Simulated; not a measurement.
# Cl2O6NaRu, a composed functional: a self-consistent calculation at fixed positions

Program: an electronic-structure code (development build), plane waves with its own PAW datasets. The cell is a known structure type with other elements put in, then strained and with its atoms displaced. It was generated, and needn't be a real material.

## Input

Lengths are in Å, energies in eV and positions fractional. Keys for the starting density, mixing and convergence are left out.

```yaml
crystal:
  lattice:
    - [0.000781, 4.009665, 4.009266]
    - [4.01575, -0.000225, 4.010273]
    - [4.012157, 4.007078, 0.003368]
  atoms:
    - { symbol: Cl, position: [0.247708, 0.241767, 0.248984] }
    - { symbol: Cl, position: [0.754332, 0.746002, 0.757185] }
    - { symbol: O, position: [0.775045, 0.230376, 0.22257] }
    - { symbol: O, position: [0.231381, 0.765996, 0.224682] }
    - { symbol: O, position: [0.224745, 0.770143, 0.781532] }
    - { symbol: O, position: [0.767997, 0.229549, 0.771294] }
    - { symbol: O, position: [0.22686, 0.217811, 0.781738] }
    - { symbol: O, position: [0.781265, 0.774276, 0.223693] }
    - { symbol: Na, position: [0.498718, 0.501755, 0.501617] }
    - { symbol: Ru, position: [0.00027, 0.999639, 0.006332] }
kpoints:
  mp_grid: { grid: [4, 4, 4], shift: [0.0, 0.5, 0.0] }
magnetization:
  spin_polarized: false
scf:
  occupations: { method: fermi_dirac, width: 0.133 }
  lower_state_search: "off"
hamiltonian:
  pseudopotentials: { kind: paw }
  xc: { exchange: r2scan, correlation: pbe }
basis:
  ecutwfc: 500
```

## Result

- Free energy: -12940.2987 eV per cell, -1294.0299 eV per atom (its zero depends on the PAW datasets)
- Energy extrapolated to zero smearing: -12939.9771 eV per cell
- Valence electrons: 75
- k-points at the start of the run: 32
- Spin: not polarised

Electrons near each atom are the smooth valence density's integral over a sphere (radii in Å: Cl 1.28, O 0.95, Na 1.40, Ru 1.40). The spheres may overlap, only waves up to 11 Å⁻¹ are summed, and the values aren't ionic charges.

| Atom | Electrons |
|---|---|
| Cl 1 | 5.84 |
| Cl 2 | 5.84 |
| O 3 | 5.56 |
| O 4 | 5.56 |
| O 5 | 5.53 |
| O 6 | 5.49 |
| O 7 | 5.58 |
| O 8 | 5.58 |
| Na 9 | 8.71 |
| Ru 10 | 17.38 |

Long-wave Fourier components of the smooth valence density, as its integral over the cell times exp(-iG·r), in electrons:

| h k l | d, Å | Re | Im |
|---|---|---|---|
| 0 1 0 | 4.632 | 9.06 | 0.17 |
| 1 1 1 | 4.632 | 8.81 | -0.41 |
| 1 0 0 | 4.631 | 9.42 | -0.12 |
| 0 0 1 | 4.627 | 10.2 | -0.46 |
| 0 1 1 | 4.014 | 20.1 | -0.27 |
| 1 0 1 | 4.008 | 20.0 | -0.95 |
| 1 1 0 | 4.008 | 20.2 | -0.15 |
| 1 2 1 | 2.838 | 13.9 | 0.25 |
| 1 -1 0 | 2.837 | 13.7 | -0.54 |
| 1 1 2 | 2.835 | 13.9 | -1.32 |
| 2 1 1 | 2.835 | 13.8 | -0.38 |
| 1 0 -1 | 2.834 | 14.1 | 0.41 |
| 0 1 -1 | 2.833 | 13.9 | 0.49 |
| 0 2 1 | 2.421 | -0.07 | 0.03 |

This state isn't known to be the ground state.
